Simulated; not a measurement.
# Cs2FeF6Na, r2SCAN +U: a self-consistent calculation at fixed positions

Program: an electronic-structure code (development build), plane waves with its own PAW datasets. The cell is strained, with displaced atoms. It was generated, and needn't be a real material.

## Input

Lengths are in Å, energies in eV and positions fractional. Keys for the starting density, mixing and convergence are left out.

```yaml
crystal:
  lattice:
    - [0.055589, 4.257986, 4.371281]
    - [4.43496, -0.099466, 4.526337]
    - [4.418441, 4.396523, -0.082947]
  atoms:
    - { symbol: Cs, position: [0.254198, 0.230202, 0.261463] }
    - { symbol: Cs, position: [0.76679, 0.731946, 0.75376] }
    - { symbol: Fe, position: [0.005024, 0.002156, 0.990601] }
    - { symbol: F, position: [0.758759, 0.235786, 0.238824] }
    - { symbol: F, position: [0.236253, 0.753504, 0.236019] }
    - { symbol: F, position: [0.216391, 0.794107, 0.775003] }
    - { symbol: F, position: [0.757043, 0.231937, 0.79192] }
    - { symbol: F, position: [0.209881, 0.217507, 0.794842] }
    - { symbol: F, position: [0.751113, 0.788016, 0.239243] }
    - { symbol: Na, position: [0.496533, 0.504793, 0.494986] }
kpoints:
  mp_grid: { grid: [4, 4, 4], shift: [0.0, 0.5, 0.5] }
magnetization:
  spin_polarized: false
scf:
  occupations: { method: methfessel_paxton, width: 0.1241 }
  lower_state_search: "off"
hamiltonian:
  pseudopotentials: { kind: paw }
  xc: r2scan
  hubbard:
    projectors: all-electron-ortho-atomic
    sites: [{ species: Fe, l: d, u_eff: 2.26 }]
basis:
  ecutwfc: 500
```

## Result

- Free energy: -22212.3080 eV per cell, -2221.2308 eV per atom (its zero depends on the PAW datasets)
- Energy extrapolated to zero smearing: -22212.2995 eV per cell
- Valence electrons: 85
- k-points at the start of the run: 32
- Spin: not polarised

Electrons near each atom are the smooth valence density's integral over a sphere (radii in Å: Cs 1.40, Fe 1.40, F 0.96, Na 1.40). The spheres may overlap, only waves up to 11 Å⁻¹ are summed, and the values aren't ionic charges.

| Atom | Electrons |
|---|---|
| Cs 1 | 6.71 |
| Cs 2 | 6.70 |
| Fe 3 | 15.84 |
| F 4 | 6.69 |
| F 5 | 6.70 |
| F 6 | 6.72 |
| F 7 | 6.71 |
| F 8 | 6.72 |
| F 9 | 6.69 |
| Na 10 | 8.27 |

Eigenvalues of the Hubbard occupation matrices (for one spin):

- Fe 3 3d: 0.20 0.23 0.61 1.00 1.00

Long-wave Fourier components of the smooth valence density, as the integral over the cell of the density times exp(-iG·r), in electrons:

| h k l | d, Å | Re | Im |
|---|---|---|---|
| 0 1 0 | 5.207 | 12.2 | -0.18 |
| 0 0 1 | 5.183 | 11.7 | -0.07 |
| 1 1 1 | 5.055 | 12.3 | -0.21 |
| 1 0 0 | 4.971 | 10.5 | -0.19 |
| 1 1 0 | 4.485 | 23.7 | -1.84 |
| 0 1 1 | 4.398 | 23.5 | -0.55 |
| 1 0 1 | 4.372 | 23.3 | 3.40 |
| 0 1 -1 | 3.218 | 14.9 | -3.16 |
| 1 2 1 | 3.167 | 15.1 | 2.89 |
| 1 1 2 | 3.116 | 14.4 | 1.99 |
| 1 0 -1 | 3.115 | 14.3 | -3.80 |
| 1 -1 0 | 3.086 | 13.7 | -1.01 |
| 2 1 1 | 3.050 | 13.8 | -1.34 |
| 1 2 0 | 2.745 | 1.41 | -1.12 |

A later search on this cell and these settings reached a state 1.6 meV per atom lower, so the state above isn't the ground state. Spin polarisation was switched off, and a magnetic state may lie much lower.
